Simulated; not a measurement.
# Pd5I2Al, r2SCANh: a self-consistent calculation at fixed positions

Program: an electronic-structure code (development build), plane waves with its own PAW datasets. The cell is strained, with displaced atoms. It was generated, and needn't be a real material.

## Input

Lengths are in Å, energies in eV and positions fractional. Keys for the starting density, mixing and convergence are left out.

```yaml
crystal:
  lattice:
    - [0.086156, 4.117166, -0.027905]
    - [4.107443, 0.086156, -0.005258]
    - [2.109489, 2.169011, -9.689109]
  atoms:
    - { symbol: Pd, position: [0.987788, 0.998261, 0.007761] }
    - { symbol: I, position: [0.19789, 0.171868, 0.662767] }
    - { symbol: I, position: [0.810818, 0.80577, 0.365367] }
    - { symbol: Pd, position: [0.599153, 0.091757, 0.834523] }
    - { symbol: Pd, position: [0.083062, 0.563435, 0.826187] }
    - { symbol: Pd, position: [0.407591, 0.92393, 0.184186] }
    - { symbol: Pd, position: [0.903134, 0.400181, 0.179153] }
    - { symbol: Al, position: [0.496933, 0.48438, 0.997793] }
kpoints:
  mp_grid: { grid: [3, 3, 1], shift: [0, 0, 0] }
magnetization:
  spin_polarized: false
scf:
  occupations: { method: fermi_dirac }
hamiltonian:
  pseudopotentials: { kind: paw }
  xc: r2scanh
basis:
  ecutwfc: 500
```

## Result

The hybrid ran on the mesh above. Its free energy and density were then corrected to a 5×5×2 mesh, by adding the change that an r2SCAN run showed between the two meshes.

- Free energy: -50526.2591 eV per cell, -6315.7824 eV per atom (its zero depends on the PAW datasets)
- Valence electrons: 127
- k-points at the start of the run: 5
- Spin: not polarised

Electrons near each atom are the smooth valence density's integral over a sphere (radii in Å: Pd 1.40, I 1.40, Al 1.40). The spheres may overlap, only waves up to 11 Å⁻¹ are summed, and the values aren't ionic charges.

| Atom | Electrons |
|---|---|
| Pd 1 | 17.54 |
| I 2 | 15.23 |
| I 3 | 15.15 |
| Pd 4 | 17.54 |
| Pd 5 | 17.55 |
| Pd 6 | 17.42 |
| Pd 7 | 17.42 |
| Al 8 | 2.19 |

Long-wave Fourier components of the smooth valence density, as its integral over the cell times exp(-iG·r), in electrons:

| h k l | d, Å | Re | Im |
|---|---|---|---|
| 0 0 1 | 9.672 | 31.7 | -0.33 |
| 0 0 2 | 4.836 | -26.9 | 2.66 |
| 1 0 1 | 4.035 | 25.7 | 1.39 |
| 0 1 1 | 4.017 | 25.3 | -5.71 |
| 0 1 0 | 4.014 | 22.8 | -3.26 |
| 1 0 0 | 4.013 | 21.9 | 2.34 |
| 1 0 2 | 3.490 | -11.4 | 4.18 |
| 0 1 2 | 3.466 | -9.18 | 1.84 |
| 0 1 -1 | 3.459 | -9.68 | -2.63 |
| 1 0 -1 | 3.447 | -8.82 | 0.26 |
| 0 0 3 | 3.224 | -15.9 | -1.60 |
| 1 1 1 | 2.969 | -14.2 | -0.64 |
| 1 1 2 | 2.847 | -17.2 | 2.00 |
| 1 -1 0 | 2.847 | -14.0 | -0.22 |

This state isn't known to be the ground state.
